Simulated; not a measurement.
# Ni4Cs4O12, PBE: a self-consistent calculation at fixed positions

Program: an electronic-structure code (development build), plane waves with its own PAW datasets. The cell is disordered. It was generated, and needn't be a real material.

## Input

Lengths are in Å, energies in eV and positions fractional. Keys for the starting density, mixing and convergence are left out.

```yaml
crystal:
  lattice:
    - [8.255621, 0.844491, -0.531533]
    - [0.780174, 6.779403, 0.976406]
    - [0.544803, 0.085579, 7.261627]
  atoms:
    - { symbol: Ni, position: [0.823147, 0.203793, 0.580258], spin: 2.0 }
    - { symbol: Ni, position: [0.116469, 0.067738, 0.480159], spin: 2.0 }
    - { symbol: Ni, position: [0.052299, 0.451477, 0.467017], spin: 2.0 }
    - { symbol: Ni, position: [0.634933, 0.53581, 0.029212], spin: 2.0 }
    - { symbol: Cs, position: [0.786374, 0.944514, 0.007704] }
    - { symbol: Cs, position: [0.358002, 0.27124, 0.180978] }
    - { symbol: Cs, position: [0.27624, 0.841277, 0.888827] }
    - { symbol: Cs, position: [0.66511, 0.735981, 0.542058] }
    - { symbol: O, position: [0.466864, 0.664682, 0.236029] }
    - { symbol: O, position: [0.056086, 0.09796, 0.164588] }
    - { symbol: O, position: [0.072994, 0.692216, 0.232819] }
    - { symbol: O, position: [0.009668, 0.718705, 0.692943] }
    - { symbol: O, position: [0.723935, 0.35962, 0.810596] }
    - { symbol: O, position: [0.921872, 0.944147, 0.379611] }
    - { symbol: O, position: [0.221633, 0.556058, 0.641662] }
    - { symbol: O, position: [0.260256, 0.876856, 0.291174] }
    - { symbol: O, position: [0.318968, 0.199221, 0.591247] }
    - { symbol: O, position: [0.924929, 0.282458, 0.302807] }
    - { symbol: O, position: [0.87664, 0.330345, 0.052381] }
    - { symbol: O, position: [0.03787, 0.230989, 0.897636] }
kpoints:
  mp_grid: { grid: [3, 3, 3], shift: [0.0, 0.0, 0.0] }
magnetization:
  spin_polarized: true
scf:
  occupations: { method: fermi_dirac }
hamiltonian:
  pseudopotentials: { kind: paw }
  xc: pbe
basis:
  ecutwfc: 420
```

## Result

- Free energy: -52813.3286 eV per cell, -2640.6664 eV per atom (its zero depends on the PAW datasets)
- Energy extrapolated to zero smearing: -52813.0719 eV per cell
- Valence electrons: 180
- k-points at the start of the run: 14
- Spin: collinear
- Total spin moment of the cell: about 9.8 μB

Electrons near each atom are the smooth valence density's integral over a sphere (radii in Å: Ni 1.38, Cs 1.40, O 0.95). The spheres may overlap, only waves up to 11 Å⁻¹ are summed, and the values aren't ionic charges. The spin moments are the program's own, from other spheres that don't overlap.

| Atom | Electrons | Spin moment, μB |
|---|---|---|
| Ni 1 | 17.00 | 0.93 |
| Ni 2 | 17.18 | 1.21 |
| Ni 3 | 16.98 | 1.36 |
| Ni 4 | 17.03 | 1.01 |
| Cs 5 | 6.71 | 0.01 |
| Cs 6 | 6.70 | 0.01 |
| Cs 7 | 6.71 | 0.01 |
| Cs 8 | 6.70 | 0.00 |
| O 9 | 5.34 | 0.50 |
| O 10 | 5.24 | -0.09 |
| O 11 | 5.24 | 1.17 |
| O 12 | 5.25 | 0.41 |
| O 13 | 5.39 | 0.33 |
| O 14 | 5.30 | 0.89 |
| O 15 | 5.22 | 0.38 |
| O 16 | 5.24 | 0.81 |
| O 17 | 5.30 | 0.72 |
| O 18 | 5.38 | 0.19 |
| O 19 | 5.27 | -0.09 |
| O 20 | 5.23 | -0.33 |

Long-wave Fourier components of the smooth valence density, as its integral over the cell times exp(-iG·r), in electrons:

| h k l | d, Å | Re | Im |
|---|---|---|---|
| 1 0 0 | 8.140 | 45.1 | 2.48 |
| 0 0 1 | 7.186 | -24.6 | -12.1 |
| 0 1 0 | 6.660 | -6.09 | -21.5 |
| 1 1 0 | 5.763 | 25.2 | -39.3 |
| 1 0 -1 | 5.446 | -26.1 | 21.9 |
| 0 1 1 | 5.335 | -8.98 | 13.3 |
| 1 0 1 | 5.330 | -47.8 | 16.1 |
| 1 1 1 | 4.798 | 3.42 | -7.37 |
| 1 -1 0 | 4.706 | 5.45 | 10.3 |
| 0 1 -1 | 4.532 | -20.7 | 18.1 |
| 1 1 -1 | 4.244 | 21.7 | -8.00 |
| 1 -1 -1 | 4.189 | 10.0 | -3.93 |
| 2 0 0 | 4.070 | -0.55 | -16.6 |
| 2 1 0 | 3.839 | 7.44 | 21.0 |

This state isn't known to be the ground state.
